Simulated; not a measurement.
# As12Co4, PBE: a self-consistent calculation at fixed positions

Program: an electronic-structure code (development build), plane waves with its own PAW datasets. The cell is a known structure type with other elements put in, at an estimated volume. It was generated, and needn't be a real material.

## Input

Lengths are in Å, energies in eV and positions fractional. Keys for the starting density, mixing and convergence are left out.

```yaml
crystal:
  lattice:
    - [6.602025, 0.0, 0.0]
    - [0.0, 6.602025, 0.0]
    - [0.0, 0.0, 6.81524]
  atoms:
    - { symbol: As, position: [0.15202, 0.15202, 0.25464] }
    - { symbol: As, position: [0.34798, 0.65202, 0.75464] }
    - { symbol: As, position: [0.84798, 0.84798, 0.25464] }
    - { symbol: As, position: [0.65202, 0.34798, 0.75464] }
    - { symbol: As, position: [0.65202, 0.34798, 0.24536] }
    - { symbol: As, position: [0.84798, 0.84798, 0.74536] }
    - { symbol: As, position: [0.34798, 0.65202, 0.24536] }
    - { symbol: As, position: [0.15202, 0.15202, 0.74536] }
    - { symbol: Co, position: [0.34619, 0.34619, 0.0] }
    - { symbol: Co, position: [0.15381, 0.84619, 0.5] }
    - { symbol: Co, position: [0.65381, 0.65381, 0.0] }
    - { symbol: Co, position: [0.84619, 0.15381, 0.5] }
    - { symbol: As, position: [0.0, 0.5, 0.0] }
    - { symbol: As, position: [0.0, 0.5, 0.5] }
    - { symbol: As, position: [0.5, 0.0, 0.5] }
    - { symbol: As, position: [0.5, 0.0, 0.0] }
kpoints:
  mp_grid: { grid: [3, 3, 3], shift: [0.0, 0.0, 0.0] }
magnetization:
  spin_polarized: false
scf:
  occupations: { method: fermi_dirac }
  lower_state_search: "off"
hamiltonian:
  pseudopotentials: { kind: paw }
  xc: pbe
basis:
  ecutwfc: 420
```

## Result

- Free energy: -78773.2584 eV per cell, -4923.3286 eV per atom (its zero depends on the PAW datasets)
- Energy extrapolated to zero smearing: -78773.0131 eV per cell
- Valence electrons: 248
- k-points at the start of the run: 6
- Spin: not polarised

Electrons near each atom are the smooth valence density's integral over a sphere (radii in Å: As 1.40, Co 1.39). The spheres may overlap, only waves up to 11 Å⁻¹ are summed, and the values aren't ionic charges.

| Atom | Electrons |
|---|---|
| As 1 | 13.87 |
| As 2 | 13.87 |
| As 3 | 13.87 |
| As 4 | 13.87 |
| As 5 | 13.87 |
| As 6 | 13.87 |
| As 7 | 13.87 |
| As 8 | 13.87 |
| Co 9 | 16.82 |
| Co 10 | 16.82 |
| Co 11 | 16.82 |
| Co 12 | 16.82 |
| As 13 | 13.88 |
| As 14 | 13.88 |
| As 15 | 13.88 |
| As 16 | 13.88 |

Long-wave Fourier components of the smooth valence density, as its integral over the cell times exp(-iG·r), in electrons:

| h k l | d, Å | Re | Im |
|---|---|---|---|
| 0 1 1 | 4.742 | -35.5 | 0.00 |
| 0 1 -1 | 4.742 | -35.5 | 0.00 |
| 1 0 1 | 4.742 | -35.5 | 0.00 |
| 1 0 -1 | 4.742 | -35.5 | 0.00 |
| 1 1 0 | 4.668 | 2.68 | 0.00 |
| 1 -1 0 | 4.668 | 2.68 | 0.00 |
| 1 1 1 | 3.851 | -36.2 | 0.00 |
| 1 1 -1 | 3.851 | -36.2 | 0.00 |
| 1 -1 1 | 3.851 | 36.2 | 0.00 |
| 1 -1 -1 | 3.851 | 36.2 | 0.00 |
| 0 0 2 | 3.408 | 10.6 | 0.00 |
| 0 2 0 | 3.301 | -4.52 | 0.00 |
| 2 0 0 | 3.301 | -4.52 | 0.00 |
| 1 2 0 | 2.953 | -22.3 | 0.00 |

This state isn't known to be the ground state.
